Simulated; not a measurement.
# W, a composed functional: a self-consistent calculation at fixed positions

Program: an electronic-structure code (development build), plane waves with its own PAW datasets. The system is an isolated atom, molecule or cluster in a periodic box.

## Input

Lengths are in Å, energies in eV and positions fractional. Keys for the starting density, mixing and convergence are left out.

```yaml
crystal:
  lattice:
    - [11.497336, 0.0, 0.0]
    - [0.0, 9.100801, 0.0]
    - [0.0, 0.0, 9.214815]
  atoms:
    - { symbol: W, position: [0.125833, 0.785348, 0.452667] }
kpoints:
  mp_grid: { grid: [1, 1, 1], shift: [0.0, 0.0, 0.0] }
magnetization:
  spin_polarized: false
scf:
  occupations: { method: fermi_dirac }
  lower_state_search: "off"
hamiltonian:
  pseudopotentials: { kind: paw }
  xc: { exchange: r2scan, correlation: pbesol }
basis:
  ecutwfc: 500
```

## Result

- Free energy: -10397.4284 eV per cell, -10397.4284 eV per atom (its zero depends on the PAW datasets)
- Energy extrapolated to zero smearing: -10397.0919 eV per cell
- Valence electrons: 14
- k-points at the start of the run: 1
- Spin: not polarised

Electrons near each atom are the smooth valence density's integral over a sphere (radii in Å: W 1.40). The spheres may overlap, only waves up to 11 Å⁻¹ are summed, and the values aren't ionic charges.

| Atom | Electrons |
|---|---|
| W 1 | 11.77 |

Long-wave Fourier components of the smooth valence density, as its integral over the cell times exp(-iG·r), in electrons:

| h k l | d, Å | Re | Im |
|---|---|---|---|
| 1 0 0 | 11.497 | 9.31 | -9.41 |
| 0 0 1 | 9.215 | -12.3 | -3.77 |
| 0 1 0 | 9.101 | 2.82 | 12.5 |
| 1 0 1 | 7.190 | -10.7 | 5.77 |
| 1 0 -1 | 7.190 | -5.66 | 10.8 |
| 1 1 0 | 7.136 | 10.3 | 6.45 |
| 1 -1 0 | 7.136 | -6.55 | -10.3 |
| 0 1 1 | 6.475 | 0.89 | -11.8 |
| 0 1 -1 | 6.475 | -5.88 | -10.3 |
| 2 0 0 | 5.749 | -0.12 | -11.3 |
| 1 1 1 | 5.642 | -7.39 | -8.50 |
| 1 1 -1 | 5.642 | -10.9 | -2.90 |
| 1 -1 1 | 5.642 | 3.02 | 10.9 |
| 1 -1 -1 | 5.642 | 8.58 | 7.30 |

A later search on this cell and these settings reached a state 1047 meV per atom lower, so the state above isn't the ground state.
